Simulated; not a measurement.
# Ta5P4As, a composed functional: a self-consistent calculation at fixed positions

Program: an electronic-structure code (development build), plane waves with its own PAW datasets. The cell is a crystal's, with a point defect. It was generated, and needn't be a real material.

## Input

Lengths are in Å, energies in eV and positions fractional. Keys for the starting density, mixing and convergence are left out.

```yaml
crystal:
  lattice:
    - [-0.002528, -0.008076, 3.402456]
    - [4.745049, -4.872298, 1.709153]
    - [4.8512, 4.975921, -1.716375]
  atoms:
    - { symbol: Ta, position: [0.963087, 0.990263, 0.956278] }
    - { symbol: P, position: [0.385673, 0.779365, 0.308025] }
    - { symbol: P, position: [0.007164, 0.685661, 0.788096] }
    - { symbol: P, position: [0.673419, 0.250764, 0.672838] }
    - { symbol: P, position: [0.980328, 0.330655, 0.249054] }
    - { symbol: Ta, position: [0.342383, 0.951024, 0.65226] }
    - { symbol: Ta, position: [0.322269, 0.3605, 0.919443] }
    - { symbol: Ta, position: [0.734329, 0.075737, 0.305442] }
    - { symbol: Ta, position: [0.671399, 0.671548, 0.048734] }
    - { symbol: As, position: [0.663954, 0.508954, 0.497316] }
kpoints:
  mp_grid: { grid: [6, 3, 3], shift: [0.0, 0.5, 0.0] }
magnetization:
  spin_polarized: false
scf:
  occupations: { method: methfessel_paxton, width: 0.0242 }
  lower_state_search: "off"
hamiltonian:
  pseudopotentials: { kind: paw }
  xc: { exchange: r2scan, correlation: pbe }
basis:
  ecutwfc: 500
```

## Result

- Free energy: -57612.7653 eV per cell, -5761.2765 eV per atom (its zero depends on the PAW datasets)
- Energy extrapolated to zero smearing: -57612.7653 eV per cell
- Valence electrons: 100
- k-points at the start of the run: 28
- Spin: not polarised

Electrons near each atom are the smooth valence density's integral over a sphere (radii in Å: Ta 1.40, P 1.39, As 1.40). The spheres may overlap, only waves up to 11 Å⁻¹ are summed, and the values aren't ionic charges.

| Atom | Electrons |
|---|---|
| Ta 1 | 11.58 |
| P 2 | 5.14 |
| P 3 | 5.34 |
| P 4 | 5.15 |
| P 5 | 5.01 |
| Ta 6 | 11.35 |
| Ta 7 | 11.42 |
| Ta 8 | 11.43 |
| Ta 9 | 11.61 |
| As 10 | 14.34 |

Long-wave Fourier components of the smooth valence density, as its integral over the cell times exp(-iG·r), in electrons:

| h k l | d, Å | Re | Im |
|---|---|---|---|
| 0 0 1 | 6.943 | 5.12 | 3.20 |
| 0 1 0 | 6.797 | 2.87 | 1.09 |
| 0 1 -1 | 4.919 | 3.61 | 2.11 |
| 0 1 1 | 4.797 | 2.82 | 2.91 |
| 0 0 2 | 3.472 | 11.9 | 5.03 |
| 0 2 0 | 3.398 | 16.2 | 0.17 |
| 1 1 -1 | 3.220 | -5.61 | 15.4 |
| 1 0 0 | 3.211 | -8.03 | 12.3 |
| 1 0 -1 | 3.208 | -3.76 | -5.77 |
| 1 1 0 | 3.205 | 6.98 | -7.62 |
| 0 1 -2 | 3.124 | -22.9 | 5.67 |
| 0 2 -1 | 3.083 | -1.51 | -1.43 |
| 0 1 2 | 3.061 | -6.92 | 3.70 |
| 0 2 1 | 3.023 | -21.3 | 4.24 |

This state isn't known to be the ground state.
